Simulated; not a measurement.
# Nd4S8Cu4, r2SCAN: a self-consistent calculation at fixed positions

Program: an electronic-structure code (development build), plane waves with its own PAW datasets. The cell is strained, with displaced atoms. It was generated, and needn't be a real material.

## Input

Lengths are in Å, energies in eV and positions fractional. Keys for the starting density, mixing and convergence are left out.

```yaml
crystal:
  lattice:
    - [6.493959, -0.011466, 0.08638]
    - [-0.012618, 7.216677, -0.024883]
    - [-0.920173, -0.021632, 6.635279]
  atoms:
    - { symbol: Nd, position: [0.804135, 0.04752, 0.195972] }
    - { symbol: Nd, position: [0.194792, 0.556159, 0.306624] }
    - { symbol: Nd, position: [0.186874, 0.944488, 0.803256] }
    - { symbol: Nd, position: [0.813995, 0.447272, 0.694335] }
    - { symbol: S, position: [0.414607, 0.617392, 0.716007] }
    - { symbol: S, position: [0.591999, 0.11553, 0.781949] }
    - { symbol: S, position: [0.59312, 0.375989, 0.280548] }
    - { symbol: S, position: [0.411875, 0.885702, 0.221062] }
    - { symbol: Cu, position: [0.413629, 0.156759, 0.436683] }
    - { symbol: Cu, position: [0.593688, 0.65387, 0.068547] }
    - { symbol: Cu, position: [0.589233, 0.841773, 0.560822] }
    - { symbol: Cu, position: [0.409611, 0.34102, 0.938762] }
    - { symbol: S, position: [0.081168, 0.228089, 0.501235] }
    - { symbol: S, position: [0.917861, 0.721641, 0.001756] }
    - { symbol: S, position: [0.921043, 0.772179, 0.496327] }
    - { symbol: S, position: [0.082539, 0.277071, 0.996552] }
kpoints:
  mp_grid: { grid: [3, 3, 3], shift: [0.0, 0.5, 0.5] }
magnetization:
  spin_polarized: false
scf:
  occupations: { method: fermi_dirac, width: 0.0137 }
hamiltonian:
  pseudopotentials: { kind: paw }
  xc: r2scan
basis:
  ecutwfc: 500
```

## Result

- Free energy: -63165.5950 eV per cell, -3947.8497 eV per atom (its zero depends on the PAW datasets)
- Energy extrapolated to zero smearing: -63165.5722 eV per cell
- Valence electrons: 180
- k-points at the start of the run: 14
- Spin: not polarised

Electrons near each atom are the smooth valence density's integral over a sphere (radii in Å: Nd 1.40, S 1.32, Cu 1.40). The spheres may overlap, only waves up to 11 Å⁻¹ are summed, and the values aren't ionic charges.

| Atom | Electrons |
|---|---|
| Nd 1 | 11.50 |
| Nd 2 | 11.49 |
| Nd 3 | 11.48 |
| Nd 4 | 11.49 |
| S 5 | 5.46 |
| S 6 | 5.46 |
| S 7 | 5.48 |
| S 8 | 5.48 |
| Cu 9 | 18.68 |
| Cu 10 | 18.65 |
| Cu 11 | 18.69 |
| Cu 12 | 18.67 |
| S 13 | 5.48 |
| S 14 | 5.51 |
| S 15 | 5.50 |
| S 16 | 5.49 |

Long-wave Fourier components of the smooth valence density, as the integral over the cell of the density times exp(-iG·r), in electrons:

| h k l | d, Å | Re | Im |
|---|---|---|---|
| 0 1 0 | 7.216 | -0.18 | 0.36 |
| 0 0 1 | 6.647 | -0.71 | -1.03 |
| 1 0 0 | 6.444 | -42.7 | 0.82 |
| 1 0 -1 | 4.944 | -0.31 | -1.59 |
| 0 1 -1 | 4.906 | -22.6 | -0.75 |
| 0 1 1 | 4.872 | -21.1 | -0.74 |
| 1 -1 0 | 4.817 | 19.8 | -0.64 |
| 1 1 0 | 4.796 | -21.0 | 0.86 |
| 1 0 1 | 4.364 | 1.32 | 1.79 |
| 1 1 -1 | 4.082 | 11.0 | 0.20 |
| 1 -1 -1 | 4.075 | 13.1 | -0.61 |
| 1 -1 1 | 3.747 | 42.2 | -1.48 |
| 1 1 1 | 3.722 | 41.3 | 0.69 |
| 0 2 0 | 3.608 | -11.5 | -0.16 |

This state isn't known to be the ground state. Spin polarisation was switched off, and a magnetic state may lie much lower.
